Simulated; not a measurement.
# C2OH6, PBE: a self-consistent calculation at fixed positions

Program: an electronic-structure code (development build), plane waves with its own PAW datasets. The system is an isolated atom, molecule or cluster in a periodic box.

## Input

Lengths are in Å, energies in eV and positions fractional. Keys for the starting density, mixing and convergence are left out.

```yaml
crystal:
  lattice:
    - [10.11765, 0.0, 0.0]
    - [0.0, 9.565625, 0.0]
    - [0.0, 0.0, 9.796596]
  atoms:
    - { symbol: C, position: [0.448031266, 0.456287155, 0.427337449] }
    - { symbol: C, position: [0.546182207, 0.476316596, 0.540836663] }
    - { symbol: O, position: [0.540234594, 0.621456072, 0.586702467] }
    - { symbol: H, position: [0.351904195, 0.428667907, 0.474912119] }
    - { symbol: H, position: [0.480331814, 0.372212352, 0.363436825] }
    - { symbol: H, position: [0.434952031, 0.553096733, 0.371922237] }
    - { symbol: H, position: [0.52923413, 0.410122022, 0.622105039] }
    - { symbol: H, position: [0.648095805, 0.462239395, 0.500443721] }
    - { symbol: H, position: [0.456889904, 0.627787648, 0.636563175] }
kpoints:
  mp_grid: { grid: [1, 1, 1], shift: [0.0, 0.0, 0.0] }
magnetization:
  spin_polarized: false
scf:
  occupations: { method: cold, width: 0.0431 }
  lower_state_search: "off"
hamiltonian:
  pseudopotentials: { kind: paw }
  xc: pbe
basis:
  ecutwfc: 420
```

## Result

- Free energy: -1165.0180 eV per cell, -129.4464 eV per atom (its zero depends on the PAW datasets)
- Energy extrapolated to zero smearing: -1165.0180 eV per cell
- Valence electrons: 20
- k-points at the start of the run: 1
- Spin: not polarised

Electrons near each atom are the smooth valence density's integral over a sphere (radii in Å: C 1.06, O 0.95, H 0.66). The spheres may overlap, only waves up to 11 Å⁻¹ are summed, and the values aren't ionic charges.

| Atom | Electrons |
|---|---|
| C 1 | 4.69 |
| C 2 | 4.77 |
| O 3 | 5.91 |
| H 4 | 0.86 |
| H 5 | 0.90 |
| H 6 | 0.88 |
| H 7 | 0.97 |
| H 8 | 0.86 |
| H 9 | 1.04 |

Long-wave Fourier components of the smooth valence density, as its integral over the cell times exp(-iG·r), in electrons:

| h k l | d, Å | Re | Im |
|---|---|---|---|
| 1 0 0 | 10.118 | -17.8 | 0.88 |
| 0 0 1 | 9.797 | -16.6 | 2.11 |
| 0 1 0 | 9.566 | -16.4 | 1.71 |
| 1 0 1 | 7.038 | 12.6 | -2.96 |
| 1 0 -1 | 7.038 | 16.7 | 1.21 |
| 1 1 0 | 6.951 | 13.3 | -2.41 |
| 1 -1 0 | 6.951 | 15.6 | 1.25 |
| 0 1 1 | 6.844 | 10.9 | -2.52 |
| 0 1 -1 | 6.844 | 16.5 | -0.07 |
| 1 1 1 | 5.669 | -6.75 | 3.13 |
| 1 1 -1 | 5.669 | -15.4 | 0.98 |
| 1 -1 1 | 5.669 | -13.9 | 0.61 |
| 1 -1 -1 | 5.669 | -12.1 | -2.25 |
| 2 0 0 | 5.059 | 12.5 | -1.63 |

This state isn't known to be the ground state.
